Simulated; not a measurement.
# Bi4Pt6S4, PBE: a self-consistent calculation at fixed positions

Program: an electronic-structure code (development build), plane waves with its own PAW datasets. The cell matches entry 7128637 of the Crystallography Open Database, at 0.979 times its volume per atom.

## Input

Lengths are in Å, energies in eV and positions fractional. Keys for the starting density, mixing and convergence are left out.

```yaml
crystal:
  lattice:
    - [-4.175597, 4.175597, 4.175597]
    - [4.175597, -4.175597, 4.175597]
    - [4.175597, 4.175597, -4.175597]
  atoms:
    - { symbol: Bi, position: [0.5, 0.0, 0.4864] }
    - { symbol: Bi, position: [0.0136, 0.0136, 0.0136] }
    - { symbol: Bi, position: [0.0, 0.4864, 0.5] }
    - { symbol: Bi, position: [0.4864, 0.5, 0.0] }
    - { symbol: Pt, position: [0.25, 0.5367, 0.2867] }
    - { symbol: Pt, position: [0.75, 0.9633, 0.2133] }
    - { symbol: Pt, position: [0.2867, 0.25, 0.5367] }
    - { symbol: Pt, position: [0.2133, 0.75, 0.9633] }
    - { symbol: Pt, position: [0.5367, 0.2867, 0.25] }
    - { symbol: Pt, position: [0.9633, 0.2133, 0.75] }
    - { symbol: S, position: [0.9484, 0.5, 0.0] }
    - { symbol: S, position: [0.0, 0.9484, 0.5] }
    - { symbol: S, position: [0.5516, 0.5516, 0.5516] }
    - { symbol: S, position: [0.5, 0.0, 0.9484] }
kpoints:
  mp_grid: { grid: [3, 3, 3], shift: [0.0, 0.0, 0.0] }
magnetization:
  spin_polarized: false
scf:
  occupations: { method: tetrahedron }
  lower_state_search: "off"
hamiltonian:
  pseudopotentials: { kind: paw }
  xc: pbe
basis:
  ecutwfc: 420
```

## Result

- Free energy: -128336.7975 eV per cell, -9166.9141 eV per atom (its zero depends on the PAW datasets)
- Valence electrons: 192
- k-points at the start of the run: 4
- Spin: not polarised

Electrons near each atom are the smooth valence density's integral over a sphere (radii in Å: Bi 1.40, Pt 1.40, S 1.32). The spheres may overlap, only waves up to 11 Å⁻¹ are summed, and the values aren't ionic charges.

| Atom | Electrons |
|---|---|
| Bi 1 | 12.81 |
| Bi 2 | 12.81 |
| Bi 3 | 12.81 |
| Bi 4 | 12.81 |
| Pt 5 | 17.19 |
| Pt 6 | 17.19 |
| Pt 7 | 17.19 |
| Pt 8 | 17.19 |
| Pt 9 | 17.19 |
| Pt 10 | 17.19 |
| S 11 | 5.60 |
| S 12 | 5.60 |
| S 13 | 5.60 |
| S 14 | 5.60 |

Long-wave Fourier components of the smooth valence density, as its integral over the cell times exp(-iG·r), in electrons:

| h k l | d, Å | Re | Im |
|---|---|---|---|
| 0 0 1 | 5.905 | 0.00 | -22.3 |
| 0 1 0 | 5.905 | 0.00 | -22.3 |
| 0 1 -1 | 5.905 | 0.00 | 22.3 |
| 1 0 0 | 5.905 | 0.00 | -22.3 |
| 1 0 -1 | 5.905 | 0.00 | -22.3 |
| 1 -1 0 | 5.905 | 0.00 | 22.3 |
| 1 1 -1 | 4.176 | 2.18 | 0.00 |
| 1 -1 1 | 4.176 | 2.18 | 0.00 |
| 1 -1 -1 | 4.176 | 2.18 | 0.00 |
| 0 2 -1 | 3.409 | -10.0 | 25.7 |
| 1 1 0 | 3.409 | 10.0 | 25.7 |
| 1 1 -2 | 3.409 | -10.0 | -25.7 |
| 0 1 1 | 3.409 | 10.0 | 25.7 |
| 0 1 -2 | 3.409 | 10.0 | 25.7 |

This state isn't known to be the ground state.
